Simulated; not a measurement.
# Ga2O6La2, a composed functional: a self-consistent calculation at fixed positions

Program: an electronic-structure code (development build), plane waves with its own PAW datasets. The cell is strained, with displaced atoms. It was generated, and needn't be a real material.

## Input

Lengths are in Å, energies in eV and positions fractional. Keys for the starting density, mixing and convergence are left out.

```yaml
crystal:
  lattice:
    - [2.689323, 1.626913, 4.68351]
    - [-2.711097, 1.649027, 4.689086]
    - [0.008264, -3.266264, 4.682844]
  atoms:
    - { symbol: Ga, position: [0.972495, 0.971855, 0.011052] }
    - { symbol: Ga, position: [0.460777, 0.546564, 0.489419] }
    - { symbol: O, position: [0.825551, 0.719767, 0.229767] }
    - { symbol: O, position: [0.304453, 0.77019, 0.687618] }
    - { symbol: O, position: [0.725079, 0.252864, 0.772753] }
    - { symbol: O, position: [0.189613, 0.301, 0.747796] }
    - { symbol: O, position: [0.695553, 0.227327, 0.325466] }
    - { symbol: O, position: [0.281404, 0.764427, 0.20477] }
    - { symbol: La, position: [0.276672, 0.229136, 0.247581] }
    - { symbol: La, position: [0.751077, 0.763867, 0.718209] }
kpoints:
  mp_grid: { grid: [4, 4, 4], shift: [0.0, 0.5, 0.0] }
magnetization:
  spin_polarized: false
scf:
  occupations: { method: fermi_dirac }
  lower_state_search: "off"
hamiltonian:
  pseudopotentials: { kind: paw }
  xc: { exchange: r2scan, correlation: pbesol }
basis:
  ecutwfc: 500
```

## Result

- Free energy: -23572.2451 eV per cell, -2357.2245 eV per atom (its zero depends on the PAW datasets)
- Energy extrapolated to zero smearing: -23572.2451 eV per cell
- Valence electrons: 84
- k-points at the start of the run: 32
- Spin: not polarised

Electrons near each atom are the smooth valence density's integral over a sphere (radii in Å: Ga 1.40, O 0.95, La 1.40). The spheres may overlap, only waves up to 11 Å⁻¹ are summed, and the values aren't ionic charges.

| Atom | Electrons |
|---|---|
| Ga 1 | 13.42 |
| Ga 2 | 13.44 |
| O 3 | 5.92 |
| O 4 | 5.89 |
| O 5 | 5.75 |
| O 6 | 5.71 |
| O 7 | 5.75 |
| O 8 | 5.79 |
| La 9 | 8.07 |
| La 10 | 8.09 |

Long-wave Fourier components of the smooth valence density, as the integral over the cell of the density times exp(-iG·r), in electrons:

| h k l | d, Å | Re | Im |
|---|---|---|---|
| 1 1 1 | 4.685 | 2.21 | 2.60 |
| 0 0 1 | 4.628 | -2.91 | -1.12 |
| 0 1 0 | 4.500 | 0.83 | 5.00 |
| 1 0 0 | 4.468 | -1.95 | -0.81 |
| 1 1 0 | 4.024 | 17.3 | 4.29 |
| 1 0 1 | 3.929 | 18.0 | 3.22 |
| 0 1 1 | 3.917 | 18.8 | -2.16 |
| 1 1 2 | 2.854 | 16.4 | 3.96 |
| 1 2 1 | 2.828 | 14.7 | 2.64 |
| 2 1 1 | 2.816 | 15.2 | 6.45 |
| 0 1 -1 | 2.807 | 13.8 | 1.05 |
| 1 0 -1 | 2.787 | 17.9 | 2.26 |
| 1 -1 0 | 2.700 | 12.0 | 3.56 |
| 2 2 1 | 2.440 | -1.71 | 5.34 |

This state isn't known to be the ground state.
